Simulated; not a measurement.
# Zr2S4, r2SCAN: a self-consistent calculation at fixed positions

Program: an electronic-structure code (development build), plane waves with its own PAW datasets. The cell is a known structure type with other elements put in, at an estimated volume. It was generated, and needn't be a real material.

## Input

Lengths are in Å, energies in eV and positions fractional. Keys for the starting density, mixing and convergence are left out.

```yaml
crystal:
  lattice:
    - [1.577219, 2.73182, 0.0]
    - [-1.577219, 2.73182, 0.0]
    - [0.0, 0.0, 12.435582]
  atoms:
    - { symbol: Zr, position: [0.33333, 0.33334, 0.25] }
    - { symbol: Zr, position: [0.66666, 0.66667, 0.75] }
    - { symbol: S, position: [0.33333, 0.33334, 0.621] }
    - { symbol: S, position: [0.66666, 0.66667, 0.121] }
    - { symbol: S, position: [0.33333, 0.33334, 0.879] }
    - { symbol: S, position: [0.66667, 0.66667, 0.379] }
kpoints:
  mp_grid: { grid: [7, 7, 2], shift: [0.0, 0.0, 0.5] }
magnetization:
  spin_polarized: false
scf:
  occupations: { method: gaussian, width: 0.1247 }
  lower_state_search: "off"
hamiltonian:
  pseudopotentials: { kind: paw }
  xc: r2scan
basis:
  ecutwfc: 500
```

## Result

- Free energy: -12019.5126 eV per cell, -2003.2521 eV per atom (its zero depends on the PAW datasets)
- Energy extrapolated to zero smearing: -12019.5126 eV per cell
- Valence electrons: 48
- k-points at the start of the run: 8
- Spin: not polarised

Electrons near each atom are the smooth valence density's integral over a sphere (radii in Å: Zr 1.40, S 1.32). The spheres may overlap, only waves up to 11 Å⁻¹ are summed, and the values aren't ionic charges.

| Atom | Electrons |
|---|---|
| Zr 1 | 10.64 |
| Zr 2 | 10.64 |
| S 3 | 5.60 |
| S 4 | 5.60 |
| S 5 | 5.60 |
| S 6 | 5.60 |

Long-wave Fourier components of the smooth valence density, as its integral over the cell times exp(-iG·r), in electrons:

| h k l | d, Å | Re | Im |
|---|---|---|---|
| 0 0 2 | 6.218 | -18.7 | 0.00 |
| 0 0 4 | 3.109 | 0.98 | 0.00 |
| 1 1 0 | 2.732 | -9.93 | 0.00 |
| 0 1 0 | 2.732 | -9.93 | 0.00 |
| 1 0 0 | 2.732 | -9.93 | 0.00 |
| 1 1 1 | 2.668 | 3.71 | 0.00 |
| 1 1 -1 | 2.668 | -3.71 | 0.00 |
| 0 1 1 | 2.668 | -3.71 | 0.00 |
| 0 1 -1 | 2.668 | 3.71 | 0.00 |
| 1 0 1 | 2.668 | -3.71 | 0.00 |
| 1 0 -1 | 2.668 | 3.71 | 0.00 |
| 0 1 2 | 2.501 | 4.78 | 0.00 |
| 0 1 -2 | 2.501 | 4.78 | 0.00 |
| 1 0 2 | 2.501 | 4.78 | 0.00 |

This state isn't known to be the ground state.
